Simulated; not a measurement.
# Au4B4Sr4, PBE: a self-consistent calculation at fixed positions

Program: an electronic-structure code (development build), plane waves with its own PAW datasets. The cell is a known structure type with other elements put in, then strained and with its atoms displaced. It was generated, and needn't be a real material.

## Input

Lengths are in Å, energies in eV and positions fractional. Keys for the starting density, mixing and convergence are left out.

```yaml
crystal:
  lattice:
    - [6.896271, -0.023625, -0.020811]
    - [-0.014553, 4.275751, -0.032698]
    - [-0.021777, -0.055544, 7.426665]
  atoms:
    - { symbol: Au, position: [0.306579, 0.24027, 0.415345] }
    - { symbol: Au, position: [0.214101, 0.753234, 0.875572] }
    - { symbol: Au, position: [0.808938, 0.251523, 0.092971] }
    - { symbol: Au, position: [0.710162, 0.766587, 0.606726] }
    - { symbol: B, position: [0.178318, 0.247385, 0.07503] }
    - { symbol: B, position: [0.358637, 0.746481, 0.585532] }
    - { symbol: B, position: [0.666903, 0.219462, 0.442864] }
    - { symbol: B, position: [0.823705, 0.731045, 0.927185] }
    - { symbol: Sr, position: [0.00134, 0.227395, 0.663602] }
    - { symbol: Sr, position: [0.469203, 0.728483, 0.187555] }
    - { symbol: Sr, position: [0.524438, 0.234258, 0.821106] }
    - { symbol: Sr, position: [0.978676, 0.764149, 0.305875] }
kpoints:
  mp_grid: { grid: [3, 4, 3], shift: [0.5, 0.0, 0.5] }
magnetization:
  spin_polarized: false
scf:
  occupations: { method: fermi_dirac }
  lower_state_search: "off"
hamiltonian:
  pseudopotentials: { kind: paw }
  xc: pbe
basis:
  ecutwfc: 420
```

## Result

- Free energy: -67394.1346 eV per cell, -5616.1779 eV per atom (its zero depends on the PAW datasets)
- Energy extrapolated to zero smearing: -67394.0412 eV per cell
- Valence electrons: 128
- k-points at the start of the run: 19
- Spin: not polarised

Electrons near each atom are the smooth valence density's integral over a sphere (radii in Å: Au 1.40, B 1.15, Sr 1.40). The spheres may overlap, only waves up to 11 Å⁻¹ are summed, and the values aren't ionic charges.

| Atom | Electrons |
|---|---|
| Au 1 | 17.97 |
| Au 2 | 17.93 |
| Au 3 | 17.96 |
| Au 4 | 18.05 |
| B 5 | 2.30 |
| B 6 | 2.41 |
| B 7 | 2.39 |
| B 8 | 2.36 |
| Sr 9 | 8.26 |
| Sr 10 | 8.20 |
| Sr 11 | 8.27 |
| Sr 12 | 8.22 |

Long-wave Fourier components of the smooth valence density, as its integral over the cell times exp(-iG·r), in electrons:

| h k l | d, Å | Re | Im |
|---|---|---|---|
| 0 0 1 | 7.426 | -2.17 | 4.17 |
| 1 0 0 | 6.896 | -0.65 | 0.75 |
| 1 0 -1 | 5.069 | 6.81 | 2.54 |
| 1 0 1 | 5.038 | 7.60 | 0.36 |
| 0 1 0 | 4.275 | 4.01 | -0.08 |
| 0 1 -1 | 3.730 | 12.0 | -1.76 |
| 0 0 2 | 3.713 | 4.55 | -1.66 |
| 0 1 1 | 3.681 | -17.7 | 2.15 |
| 1 -1 0 | 3.645 | -0.31 | 1.28 |
| 1 1 0 | 3.623 | 1.65 | -0.06 |
| 2 0 0 | 3.448 | -25.4 | 7.39 |
| 1 -1 1 | 3.285 | -34.9 | -1.24 |
| 1 0 -2 | 3.277 | -40.2 | 5.24 |
| 1 1 -1 | 3.276 | 35.5 | -3.15 |

This state isn't known to be the ground state.
